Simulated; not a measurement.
# NaZnHf2F11, r2SCAN: a self-consistent calculation at fixed positions

Program: an electronic-structure code (development build), plane waves with its own PAW datasets. The cell is a known structure type with other elements put in, at an estimated volume. It was generated, and needn't be a real material.

## Input

Lengths are in Å, energies in eV and positions fractional. Keys for the starting density, mixing and convergence are left out.

```yaml
crystal:
  lattice:
    - [4.526624, 3.357978, 0.0]
    - [4.526624, -3.357978, 0.0]
    - [3.417112, 0.0, -6.950607]
  atoms:
    - { symbol: Na, position: [0.0, 0.0, 0.0] }
    - { symbol: Zn, position: [0.0, 0.0, 0.5] }
    - { symbol: Hf, position: [0.50534, 0.50534, 0.76385] }
    - { symbol: Hf, position: [0.49466, 0.49466, 0.23615] }
    - { symbol: F, position: [0.5, 0.5, 0.5] }
    - { symbol: F, position: [0.3293, 0.6707, 0.0] }
    - { symbol: F, position: [0.6707, 0.3293, 0.0] }
    - { symbol: F, position: [0.2472, 0.2472, 0.3502] }
    - { symbol: F, position: [0.7528, 0.7528, 0.6498] }
    - { symbol: F, position: [0.267, 0.267, 0.8911] }
    - { symbol: F, position: [0.733, 0.733, 0.1089] }
    - { symbol: F, position: [0.222, 0.8098, 0.6862] }
    - { symbol: F, position: [0.1902, 0.778, 0.3138] }
    - { symbol: F, position: [0.778, 0.1902, 0.3138] }
    - { symbol: F, position: [0.8098, 0.222, 0.6862] }
kpoints:
  mp_grid: { grid: [4, 4, 3], shift: [0.0, 0.0, 0.5] }
magnetization:
  spin_polarized: false
scf:
  occupations: { method: gaussian, width: 0.229 }
  lower_state_search: "off"
hamiltonian:
  pseudopotentials: { kind: paw }
  xc: r2scan
basis:
  ecutwfc: 500
```

## Result

- Free energy: -45210.7192 eV per cell, -3014.0479 eV per atom (its zero depends on the PAW datasets)
- Energy extrapolated to zero smearing: -45210.7192 eV per cell
- Valence electrons: 150
- k-points at the start of the run: 17
- Spin: not polarised

Electrons near each atom are the smooth valence density's integral over a sphere (radii in Å: Na 1.40, Zn 1.40, Hf 1.40, F 0.96). The spheres may overlap, only waves up to 11 Å⁻¹ are summed, and the values aren't ionic charges.

| Atom | Electrons |
|---|---|
| Na 1 | 8.43 |
| Zn 2 | 11.43 |
| Hf 3 | 24.33 |
| Hf 4 | 24.33 |
| F 5 | 6.82 |
| F 6 | 6.80 |
| F 7 | 6.80 |
| F 8 | 6.79 |
| F 9 | 6.79 |
| F 10 | 6.79 |
| F 11 | 6.79 |
| F 12 | 6.78 |
| F 13 | 6.78 |
| F 14 | 6.78 |
| F 15 | 6.78 |

Long-wave Fourier components of the smooth valence density, as its integral over the cell times exp(-iG·r), in electrons:

| h k l | d, Å | Re | Im |
|---|---|---|---|
| 0 0 1 | 6.951 | 0.21 | 0.00 |
| 0 1 0 | 5.176 | -32.4 | 0.00 |
| 1 0 0 | 5.176 | -32.4 | 0.00 |
| 0 1 1 | 4.857 | -12.8 | 0.00 |
| 1 0 1 | 4.857 | -12.8 | 0.00 |
| 1 1 1 | 4.470 | 1.19 | 0.00 |
| 1 1 0 | 4.062 | 75.1 | 0.00 |
| 0 1 -1 | 3.685 | -5.89 | 0.00 |
| 1 0 -1 | 3.685 | -5.89 | 0.00 |
| 1 1 2 | 3.516 | -23.2 | 0.00 |
| 0 0 2 | 3.475 | -20.9 | 0.00 |
| 1 -1 0 | 3.358 | 55.4 | 0.00 |
| 0 1 2 | 3.354 | 57.6 | 0.00 |
| 1 0 2 | 3.354 | 57.6 | 0.00 |

This state isn't known to be the ground state.
